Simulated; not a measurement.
# Al4Sr, PBE: a self-consistent calculation at fixed positions

Program: an electronic-structure code (development build), plane waves with its own PAW datasets. The cell is a slab in vacuum. It was generated, and needn't be a real material.

## Input

Lengths are in Å, energies in eV and positions fractional. Keys for the starting density, mixing and convergence are left out.

```yaml
crystal:
  lattice:
    - [4.514056, 0.0, 0.0]
    - [0.022344, -4.506757, 0.0]
    - [0.0, 0.0, 16.432769]
  atoms:
    - { symbol: Al, position: [0.596396, 0.959586, 0.199339] }
    - { symbol: Al, position: [0.09857, 0.534828, 0.218491] }
    - { symbol: Al, position: [0.094915, 0.915728, 0.315066] }
    - { symbol: Al, position: [0.559966, 0.454039, 0.102928] }
    - { symbol: Sr, position: [0.058022, 0.942074, 0.034845] }
kpoints:
  mp_grid: { grid: [4, 4, 1], shift: [0.0, 0.5, 0.0] }
magnetization:
  spin_polarized: false
scf:
  occupations: { method: fermi_dirac }
  lower_state_search: "off"
hamiltonian:
  pseudopotentials: { kind: paw }
  xc: pbe
basis:
  ecutwfc: 420
```

## Result

- Free energy: -5692.0997 eV per cell, -1138.4199 eV per atom (its zero depends on the PAW datasets)
- Energy extrapolated to zero smearing: -5692.0393 eV per cell
- Valence electrons: 22
- k-points at the start of the run: 8
- Spin: not polarised

Electrons near each atom are the smooth valence density's integral over a sphere (radii in Å: Al 1.40, Sr 1.40). The spheres may overlap, only waves up to 11 Å⁻¹ are summed, and the values aren't ionic charges.

| Atom | Electrons |
|---|---|
| Al 1 | 1.87 |
| Al 2 | 1.94 |
| Al 3 | 1.85 |
| Al 4 | 1.93 |
| Sr 5 | 8.00 |

Long-wave Fourier components of the smooth valence density, as its integral over the cell times exp(-iG·r), in electrons:

| h k l | d, Å | Re | Im |
|---|---|---|---|
| 0 0 1 | 16.433 | 12.0 | -12.0 |
| 0 0 2 | 8.216 | 2.72 | -6.80 |
| 0 0 3 | 5.478 | 4.46 | -3.28 |
| 1 0 0 | 4.514 | 5.86 | -2.57 |
| 0 1 0 | 4.507 | 5.81 | 3.30 |
| 1 0 1 | 4.353 | 3.31 | -3.06 |
| 1 0 -1 | 4.353 | 5.16 | 0.17 |
| 0 1 1 | 4.346 | 5.97 | 0.26 |
| 0 1 -1 | 4.346 | 2.87 | 3.38 |
| 0 0 4 | 4.108 | 4.13 | -4.83 |
| 1 0 2 | 3.956 | 3.98 | -1.88 |
| 1 0 -2 | 3.956 | 3.94 | -0.65 |
| 0 1 2 | 3.951 | 4.67 | -0.10 |
| 0 1 -2 | 3.951 | 3.59 | 1.88 |

This state isn't known to be the ground state.
